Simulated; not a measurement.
# NCu3, a composed functional: a self-consistent calculation at fixed positions

Program: an electronic-structure code (development build), plane waves with its own PAW datasets. The cell is a known structure type with other elements put in, at an estimated volume. It was generated, and needn't be a real material.

## Input

Lengths are in Å, energies in eV and positions fractional. Keys for the starting density, mixing and convergence are left out.

```yaml
crystal:
  lattice:
    - [3.58339292, 0.0, 0.0]
    - [0.0, 3.58339292, 0.0]
    - [0.0, 0.0, 3.58339292]
  atoms:
    - { symbol: "N", position: [0.0, 0.0, 0.0] }
    - { symbol: Cu, position: [0.0, 0.5, 0.5] }
    - { symbol: Cu, position: [0.5, 0.0, 0.5] }
    - { symbol: Cu, position: [0.5, 0.5, 0.0] }
kpoints:
  mp_grid: { grid: [5, 5, 5], shift: [0.0, 0.0, 0.0] }
magnetization:
  spin_polarized: false
scf:
  occupations: { method: fermi_dirac }
  lower_state_search: "off"
hamiltonian:
  pseudopotentials: { kind: paw }
  xc: { exchange: r2scan, correlation: pbesol }
basis:
  ecutwfc: 500
```

## Result

- Free energy: -20289.8649 eV per cell, -5072.4662 eV per atom (its zero depends on the PAW datasets)
- Energy extrapolated to zero smearing: -20289.8236 eV per cell
- Valence electrons: 62
- k-points at the start of the run: 10
- Spin: not polarised

Electrons near each atom are the smooth valence density's integral over a sphere (radii in Å: N 1.02, Cu 1.40). The spheres may overlap, only waves up to 11 Å⁻¹ are summed, and the values aren't ionic charges.

| Atom | Electrons |
|---|---|
| N 1 | 4.41 |
| Cu 2 | 18.55 |
| Cu 3 | 18.55 |
| Cu 4 | 18.55 |

Long-wave Fourier components of the smooth valence density, as its integral over the cell times exp(-iG·r), in electrons:

| h k l | d, Å | Re | Im |
|---|---|---|---|
| 0 0 1 | 3.583 | -11.9 | 0.00 |
| 0 1 0 | 3.583 | -11.9 | 0.00 |
| 1 0 0 | 3.583 | -11.9 | 0.00 |
| 0 1 1 | 2.534 | -10.5 | 0.00 |
| 0 1 -1 | 2.534 | -10.5 | 0.00 |
| 1 0 1 | 2.534 | -10.5 | 0.00 |
| 1 0 -1 | 2.534 | -10.5 | 0.00 |
| 1 1 0 | 2.534 | -10.5 | 0.00 |
| 1 -1 0 | 2.534 | -10.5 | 0.00 |
| 1 1 1 | 2.069 | 37.2 | 0.00 |
| 1 1 -1 | 2.069 | 37.2 | 0.00 |
| 1 -1 1 | 2.069 | 37.2 | 0.00 |
| 1 -1 -1 | 2.069 | 37.2 | 0.00 |
| 0 0 2 | 1.792 | 32.8 | 0.00 |

This state isn't known to be the ground state.
